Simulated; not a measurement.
# Au12Ce2, r2SCAN: a self-consistent calculation at fixed positions

Program: an electronic-structure code (development build), plane waves with its own PAW datasets. The cell is a known structure type with other elements put in, at an estimated volume. It was generated, and needn't be a real material.

## Input

Lengths are in Å, energies in eV and positions fractional. Keys for the starting density, mixing and convergence are left out.

```yaml
crystal:
  lattice:
    - [3.84352868, 3.8336293, 0.0]
    - [3.84352868, -3.8336293, 0.0]
    - [1.60652106, 0.0, -8.84010618]
  atoms:
    - { symbol: Au, position: [0.8433, 0.9599, 0.6351] }
    - { symbol: Au, position: [0.0401, 0.1567, 0.8649] }
    - { symbol: Au, position: [0.1567, 0.0401, 0.3649] }
    - { symbol: Au, position: [0.9599, 0.8433, 0.1351] }
    - { symbol: Au, position: [0.5421, 0.1649, 0.8725] }
    - { symbol: Au, position: [0.8351, 0.4579, 0.6275] }
    - { symbol: Au, position: [0.4579, 0.8351, 0.1275] }
    - { symbol: Au, position: [0.1649, 0.5421, 0.3725] }
    - { symbol: Ce, position: [0.3148, 0.6852, 0.75] }
    - { symbol: Ce, position: [0.6852, 0.3148, 0.25] }
    - { symbol: Au, position: [0.3821, 0.2213, 0.5814] }
    - { symbol: Au, position: [0.7787, 0.6179, 0.9186] }
    - { symbol: Au, position: [0.6179, 0.7787, 0.4186] }
    - { symbol: Au, position: [0.2213, 0.3821, 0.0814] }
kpoints:
  mp_grid: { grid: [4, 4, 2], shift: [0.5, 0.5, 0.5] }
magnetization:
  spin_polarized: false
scf:
  occupations: { method: gaussian, width: 0.0554 }
  lower_state_search: standard
hamiltonian:
  pseudopotentials: { kind: paw }
  xc: r2scan
basis:
  ecutwfc: 500
```

## Result

- Free energy: -171146.7563 eV per cell, -12224.7683 eV per atom (its zero depends on the PAW datasets)
- Energy extrapolated to zero smearing: -171146.7455 eV per cell
- Valence electrons: 252
- k-points at the start of the run: 10
- Spin: not polarised

Electrons near each atom are the smooth valence density's integral over a sphere (radii in Å: Au 1.40, Ce 1.40). The spheres may overlap, only waves up to 11 Å⁻¹ are summed, and the values aren't ionic charges.

| Atom | Electrons |
|---|---|
| Au 1 | 18.02 |
| Au 2 | 18.02 |
| Au 3 | 18.02 |
| Au 4 | 18.02 |
| Au 5 | 18.02 |
| Au 6 | 18.02 |
| Au 7 | 18.02 |
| Au 8 | 18.02 |
| Ce 9 | 9.27 |
| Ce 10 | 9.27 |
| Au 11 | 17.96 |
| Au 12 | 17.96 |
| Au 13 | 17.96 |
| Au 14 | 17.96 |

Long-wave Fourier components of the smooth valence density, as its integral over the cell times exp(-iG·r), in electrons:

| h k l | d, Å | Re | Im |
|---|---|---|---|
| 0 1 0 | 5.384 | 9.65 | 0.00 |
| 1 0 0 | 5.384 | 9.65 | 0.00 |
| 0 1 1 | 4.883 | 27.5 | 0.00 |
| 1 0 1 | 4.883 | -27.5 | 0.00 |
| 0 0 2 | 4.420 | 7.13 | 0.00 |
| 0 1 -1 | 4.359 | -29.8 | 0.00 |
| 1 0 -1 | 4.359 | 29.8 | 0.00 |
| 1 -1 0 | 3.834 | 22.6 | 0.00 |
| 1 1 0 | 3.782 | -28.4 | 0.00 |
| 0 1 2 | 3.652 | -1.00 | 0.00 |
| 1 0 2 | 3.652 | -1.00 | 0.00 |
| 1 -1 1 | 3.517 | 13.7 | 0.00 |
| 1 -1 -1 | 3.517 | -13.7 | 0.00 |
| 0 1 -2 | 3.221 | -14.1 | 0.00 |

This state isn't known to be the ground state.
